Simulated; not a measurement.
# Ba2Hg2P2F2, r2SCAN: a self-consistent calculation at fixed positions

Program: an electronic-structure code (development build), plane waves with its own PAW datasets. The cell is a known structure type with other elements put in, then strained and with its atoms displaced. It was generated, and needn't be a real material.

## Input

Lengths are in Å, energies in eV and positions fractional. Keys for the starting density, mixing and convergence are left out.

```yaml
crystal:
  lattice:
    - [4.320806, -0.000178, -0.008085]
    - [-0.000178, 4.290189, -0.041862]
    - [-0.018398, -0.095253, 9.754362]
  atoms:
    - { symbol: Ba, position: [0.285724, 0.206644, 0.320906] }
    - { symbol: Ba, position: [0.773782, 0.781584, 0.6464] }
    - { symbol: Hg, position: [0.230281, 0.754805, 0.002379] }
    - { symbol: Hg, position: [0.737571, 0.215588, 0.989982] }
    - { symbol: P, position: [0.740054, 0.7117, 0.14383] }
    - { symbol: P, position: [0.294933, 0.255651, 0.856975] }
    - { symbol: F, position: [0.22329, 0.756751, 0.501668] }
    - { symbol: F, position: [0.761109, 0.26558, 0.505698] }
kpoints:
  mp_grid: { grid: [4, 4, 2], shift: [0.0, 0.0, 0.5] }
magnetization:
  spin_polarized: false
scf:
  occupations: { method: fermi_dirac }
  lower_state_search: "off"
hamiltonian:
  pseudopotentials: { kind: paw }
  xc: r2scan
basis:
  ecutwfc: 500
```

## Result

- Free energy: -42730.2468 eV per cell, -5341.2809 eV per atom (its zero depends on the PAW datasets)
- Energy extrapolated to zero smearing: -42730.2415 eV per cell
- Valence electrons: 84
- k-points at the start of the run: 16
- Spin: not polarised

Electrons near each atom are the smooth valence density's integral over a sphere (radii in Å: Ba 1.40, Hg 1.40, P 1.39, F 0.96). The spheres may overlap, only waves up to 11 Å⁻¹ are summed, and the values aren't ionic charges.

| Atom | Electrons |
|---|---|
| Ba 1 | 7.32 |
| Ba 2 | 7.37 |
| Hg 3 | 18.81 |
| Hg 4 | 18.87 |
| P 5 | 4.61 |
| P 6 | 4.70 |
| F 7 | 6.74 |
| F 8 | 6.74 |

Long-wave Fourier components of the smooth valence density, as its integral over the cell times exp(-iG·r), in electrons:

| h k l | d, Å | Re | Im |
|---|---|---|---|
| 0 0 1 | 9.753 | 20.8 | 0.29 |
| 0 0 2 | 4.877 | 38.4 | -0.23 |
| 1 0 0 | 4.321 | 0.72 | 0.38 |
| 0 1 0 | 4.290 | 5.22 | 0.42 |
| 1 0 -1 | 3.956 | 3.94 | -1.96 |
| 0 1 -1 | 3.955 | 4.92 | -0.86 |
| 1 0 1 | 3.945 | -6.68 | 0.14 |
| 0 1 1 | 3.899 | -0.20 | -0.40 |
| 0 1 -2 | 3.252 | -10.3 | 0.89 |
| 0 0 3 | 3.251 | 18.4 | 5.15 |
| 1 0 -2 | 3.240 | -6.35 | 3.17 |
| 1 0 2 | 3.228 | 11.4 | -0.56 |
| 0 1 2 | 3.190 | 14.2 | 2.55 |
| 1 -1 0 | 3.044 | -25.8 | -3.85 |

This state isn't known to be the ground state.
